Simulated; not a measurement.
# MgI2, PBE: a self-consistent calculation at fixed positions

Program: an electronic-structure code (development build), plane waves with its own PAW datasets. The cell matches entry 2013551 of the Crystallography Open Database, at 1.017 times its volume per atom.

## Input

Lengths are in Å, energies in eV and positions fractional. Keys for the starting density, mixing and convergence are left out.

```yaml
crystal:
  lattice:
    - [4.177146, 0.0, 0.0]
    - [-2.088573, 3.617515, 0.0]
    - [0.0, 0.0, 6.900734]
  atoms:
    - { symbol: Mg, position: [0.0, 0.0, 0.0] }
    - { symbol: I, position: [0.3333, 0.6667, 0.75763] }
    - { symbol: I, position: [0.6667, 0.3333, 0.24237] }
kpoints:
  mp_grid: { grid: [5, 5, 3], shift: [0.0, 0.0, 0.0] }
magnetization:
  spin_polarized: false
scf:
  occupations: { method: fermi_dirac, width: 0.0324 }
  lower_state_search: "off"
hamiltonian:
  pseudopotentials: { kind: paw }
  xc: pbe
basis:
  ecutwfc: 420
```

## Result

- Free energy: -16952.7854 eV per cell, -5650.9285 eV per atom (its zero depends on the PAW datasets)
- Energy extrapolated to zero smearing: -16952.7854 eV per cell
- Valence electrons: 44
- k-points at the start of the run: 24
- Spin: not polarised

Electrons near each atom are the smooth valence density's integral over a sphere (radii in Å: Mg 1.40, I 1.40). The spheres may overlap, only waves up to 11 Å⁻¹ are summed, and the values aren't ionic charges.

| Atom | Electrons |
|---|---|
| Mg 1 | 8.79 |
| I 2 | 15.13 |
| I 3 | 15.13 |

Long-wave Fourier components of the smooth valence density, as its integral over the cell times exp(-iG·r), in electrons:

| h k l | d, Å | Re | Im |
|---|---|---|---|
| 0 0 1 | 6.901 | 10.5 | 0.00 |
| 1 0 0 | 3.618 | -4.13 | 0.00 |
| 0 1 0 | 3.618 | -4.13 | 0.00 |
| 1 -1 0 | 3.618 | -4.14 | 0.00 |
| 0 0 2 | 3.450 | -15.0 | 0.00 |
| 1 0 1 | 3.204 | 25.2 | 0.00 |
| 1 0 -1 | 3.204 | -11.8 | 0.00 |
| 0 1 1 | 3.204 | -11.8 | 0.00 |
| 0 1 -1 | 3.204 | 25.2 | 0.00 |
| 1 -1 1 | 3.204 | -11.8 | 0.00 |
| 1 -1 -1 | 3.204 | 25.2 | 0.00 |
| 0 1 2 | 2.497 | 13.4 | 0.00 |
| 0 1 -2 | 2.497 | 16.3 | 0.00 |
| 1 0 2 | 2.497 | 16.3 | 0.00 |

This state isn't known to be the ground state.
